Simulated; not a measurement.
# Ti2O4Cs2, BLYP: a self-consistent calculation at fixed positions

Program: an electronic-structure code (development build), plane waves with its own PAW datasets. The cell is a known structure type with other elements put in, at an estimated volume. It was generated, and needn't be a real material.

## Input

Lengths are in Å, energies in eV and positions fractional. Keys for the starting density, mixing and convergence are left out.

```yaml
crystal:
  lattice:
    - [5.27690963, 0.0, 0.0]
    - [2.63845482, -6.16144826, 0.0]
    - [0.0, 0.0, -5.48919882]
  atoms:
    - { symbol: Ti, position: [0.0, 0.0, 0.75] }
    - { symbol: Ti, position: [0.0, 0.0, 0.25] }
    - { symbol: O, position: [0.103, 0.794, 0.0] }
    - { symbol: O, position: [0.897, 0.206, 0.5] }
    - { symbol: O, position: [0.897, 0.206, 0.0] }
    - { symbol: O, position: [0.103, 0.794, 0.5] }
    - { symbol: Cs, position: [0.319, 0.362, 0.75] }
    - { symbol: Cs, position: [0.681, 0.638, 0.25] }
kpoints:
  mp_grid: { grid: [4, 3, 4], shift: [0.0, 0.0, 0.5] }
magnetization:
  spin_polarized: false
scf:
  occupations: { method: methfessel_paxton, width: 0.0601 }
  lower_state_search: "off"
hamiltonian:
  pseudopotentials: { kind: paw }
  xc: blyp
basis:
  ecutwfc: 420
```

## Result

- Free energy: -18675.9101 eV per cell, -2334.4888 eV per atom (its zero depends on the PAW datasets)
- Energy extrapolated to zero smearing: -18675.9093 eV per cell
- Valence electrons: 66
- k-points at the start of the run: 14
- Spin: not polarised

Electrons near each atom are the smooth valence density's integral over a sphere (radii in Å: Ti 1.40, O 0.95, Cs 1.40). The spheres may overlap, only waves up to 11 Å⁻¹ are summed, and the values aren't ionic charges.

| Atom | Electrons |
|---|---|
| Ti 1 | 12.20 |
| Ti 2 | 12.20 |
| O 3 | 5.76 |
| O 4 | 5.76 |
| O 5 | 5.76 |
| O 6 | 5.76 |
| Cs 7 | 6.71 |
| Cs 8 | 6.71 |

Long-wave Fourier components of the smooth valence density, as its integral over the cell times exp(-iG·r), in electrons:

| h k l | d, Å | Re | Im |
|---|---|---|---|
| 0 1 0 | 6.161 | 18.2 | 0.00 |
| 1 0 0 | 4.851 | 31.9 | 0.00 |
| 1 1 0 | 4.851 | 31.9 | 0.00 |
| 0 1 1 | 4.099 | 7.42 | 0.00 |
| 0 1 -1 | 4.099 | -7.42 | 0.00 |
| 1 0 1 | 3.635 | 7.60 | 0.00 |
| 1 0 -1 | 3.635 | -7.60 | 0.00 |
| 1 1 1 | 3.635 | -7.60 | 0.00 |
| 1 1 -1 | 3.635 | 7.60 | 0.00 |
| 1 -1 0 | 3.241 | 14.9 | 0.00 |
| 1 2 0 | 3.241 | 14.9 | 0.00 |
| 0 2 0 | 3.081 | -2.09 | 0.00 |
| 1 2 1 | 2.791 | 1.36 | 0.00 |
| 1 2 -1 | 2.791 | -1.36 | 0.00 |

This state isn't known to be the ground state.
